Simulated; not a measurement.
# SnF6Rb2, PBEsol: a self-consistent calculation at fixed positions

Program: an electronic-structure code (development build), plane waves with its own PAW datasets. The cell is a known structure type with other elements put in, at an estimated volume. It was generated, and needn't be a real material.

## Input

Lengths are in Å, energies in eV and positions fractional. Keys for the starting density, mixing and convergence are left out.

```yaml
crystal:
  lattice:
    - [0.0, 4.352736, 4.352736]
    - [4.352736, 0.0, 4.352736]
    - [4.352736, 4.352736, 0.0]
  atoms:
    - { symbol: Sn, position: [0.0, 0.0, 0.0] }
    - { symbol: F, position: [0.7601, 0.2399, 0.2399] }
    - { symbol: F, position: [0.2399, 0.7601, 0.2399] }
    - { symbol: F, position: [0.2399, 0.7601, 0.7601] }
    - { symbol: F, position: [0.7601, 0.2399, 0.7601] }
    - { symbol: F, position: [0.2399, 0.2399, 0.7601] }
    - { symbol: F, position: [0.7601, 0.7601, 0.2399] }
    - { symbol: Rb, position: [0.25, 0.25, 0.25] }
    - { symbol: Rb, position: [0.75, 0.75, 0.75] }
kpoints:
  mp_grid: { grid: [4, 4, 4], shift: [0.0, 0.0, 0.0] }
magnetization:
  spin_polarized: false
scf:
  occupations: { method: cold, width: 0.0377 }
  lower_state_search: "off"
hamiltonian:
  pseudopotentials: { kind: paw }
  xc: pbesol
basis:
  ecutwfc: 420
```

## Result

- Free energy: -17193.5916 eV per cell, -1910.3991 eV per atom (its zero depends on the PAW datasets)
- Energy extrapolated to zero smearing: -17193.5916 eV per cell
- Valence electrons: 74
- k-points at the start of the run: 8
- Spin: not polarised

Electrons near each atom are the smooth valence density's integral over a sphere (radii in Å: Sn 1.40, F 0.96, Rb 1.40). The spheres may overlap, only waves up to 11 Å⁻¹ are summed, and the values aren't ionic charges.

| Atom | Electrons |
|---|---|
| Sn 1 | 12.38 |
| F 2 | 6.65 |
| F 3 | 6.65 |
| F 4 | 6.65 |
| F 5 | 6.65 |
| F 6 | 6.65 |
| F 7 | 6.65 |
| Rb 8 | 7.45 |
| Rb 9 | 7.45 |

Long-wave Fourier components of the smooth valence density, as its integral over the cell times exp(-iG·r), in electrons:

| h k l | d, Å | Re | Im |
|---|---|---|---|
| 0 0 1 | 5.026 | 13.2 | 0.00 |
| 0 1 0 | 5.026 | 13.2 | 0.00 |
| 1 0 0 | 5.026 | 13.2 | 0.00 |
| 1 1 1 | 5.026 | 13.2 | 0.00 |
| 0 1 1 | 4.353 | 11.0 | 0.00 |
| 1 0 1 | 4.353 | 11.0 | 0.00 |
| 1 1 0 | 4.353 | 11.0 | 0.00 |
| 0 1 -1 | 3.078 | 5.85 | 0.00 |
| 1 0 -1 | 3.078 | 5.85 | 0.00 |
| 1 1 2 | 3.078 | 5.85 | 0.00 |
| 1 2 1 | 3.078 | 5.85 | 0.00 |
| 1 -1 0 | 3.078 | 5.85 | 0.00 |
| 2 1 1 | 3.078 | 5.85 | 0.00 |
| 0 1 2 | 2.625 | 6.52 | 0.00 |

This state isn't known to be the ground state.
